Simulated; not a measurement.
# Ga2O6La2, HSE06: a self-consistent calculation at fixed positions

Program: an electronic-structure code (development build), plane waves with its own PAW datasets. The cell matches entry 1521187 of the Crystallography Open Database, at 1.011 times its volume per atom.

## Input

Lengths are in Å, energies in eV and positions fractional. Keys for the starting density, mixing and convergence are left out.

```yaml
crystal:
  lattice:
    - [2.781344, 1.605812, 4.493584]
    - [-2.781344, 1.605812, 4.493584]
    - [0.0, -3.211614, 4.493584]
  atoms:
    - { symbol: Ga, position: [0.0, 0.0, 0.0] }
    - { symbol: Ga, position: [0.5, 0.5, 0.5] }
    - { symbol: O, position: [0.8048, 0.6952, 0.25] }
    - { symbol: O, position: [0.25, 0.8048, 0.6952] }
    - { symbol: O, position: [0.6952, 0.25, 0.8048] }
    - { symbol: O, position: [0.1952, 0.3048, 0.75] }
    - { symbol: O, position: [0.75, 0.1952, 0.3048] }
    - { symbol: O, position: [0.3048, 0.75, 0.1952] }
    - { symbol: La, position: [0.25, 0.25, 0.25] }
    - { symbol: La, position: [0.75, 0.75, 0.75] }
kpoints:
  mp_grid: { grid: [2, 2, 2], shift: [0, 0, 0] }
magnetization:
  spin_polarized: false
scf:
  occupations: { method: fermi_dirac, width: 0.0919 }
hamiltonian:
  pseudopotentials: { kind: paw }
  xc: hse06
basis:
  ecutwfc: 420
```

## Result

The hybrid ran on the mesh above. Its free energy and density were then corrected to a 4×4×4 mesh, by adding the change that a PBE run showed between the two meshes.

- Free energy: -23491.8581 eV per cell, -2349.1858 eV per atom (its zero depends on the PAW datasets)
- Valence electrons: 84
- k-points at the start of the run: 4
- Spin: not polarised

Electrons near each atom are the smooth valence density's integral over a sphere (radii in Å: Ga 1.40, O 0.95, La 1.40). The spheres may overlap, only waves up to 11 Å⁻¹ are summed, and the values aren't ionic charges.

| Atom | Electrons |
|---|---|
| Ga 1 | 12.95 |
| Ga 2 | 12.95 |
| O 3 | 5.77 |
| O 4 | 5.77 |
| O 5 | 5.77 |
| O 6 | 5.77 |
| O 7 | 5.77 |
| O 8 | 5.77 |
| La 9 | 8.07 |
| La 10 | 8.07 |

Long-wave Fourier components of the smooth valence density, as its integral over the cell times exp(-iG·r), in electrons:

| h k l | d, Å | Re | Im |
|---|---|---|---|
| 1 1 0 | 3.919 | 17.9 | 0.00 |
| 0 1 1 | 3.919 | 17.9 | 0.00 |
| 1 0 1 | 3.919 | 17.9 | 0.00 |
| 0 1 -1 | 2.781 | 14.6 | 0.00 |
| 1 0 -1 | 2.781 | 14.6 | 0.00 |
| 1 -1 0 | 2.781 | 14.6 | 0.00 |
| 1 2 1 | 2.761 | 16.4 | 0.00 |
| 2 1 1 | 2.761 | 16.4 | 0.00 |
| 1 1 2 | 2.761 | 16.4 | 0.00 |
| 1 2 0 | 2.365 | 9.89 | 0.00 |
| 2 1 0 | 2.365 | -9.89 | 0.00 |
| 0 2 1 | 2.365 | -9.89 | 0.00 |
| 2 0 1 | 2.365 | 9.89 | 0.00 |
| 0 1 2 | 2.365 | 9.89 | 0.00 |

This state isn't known to be the ground state.
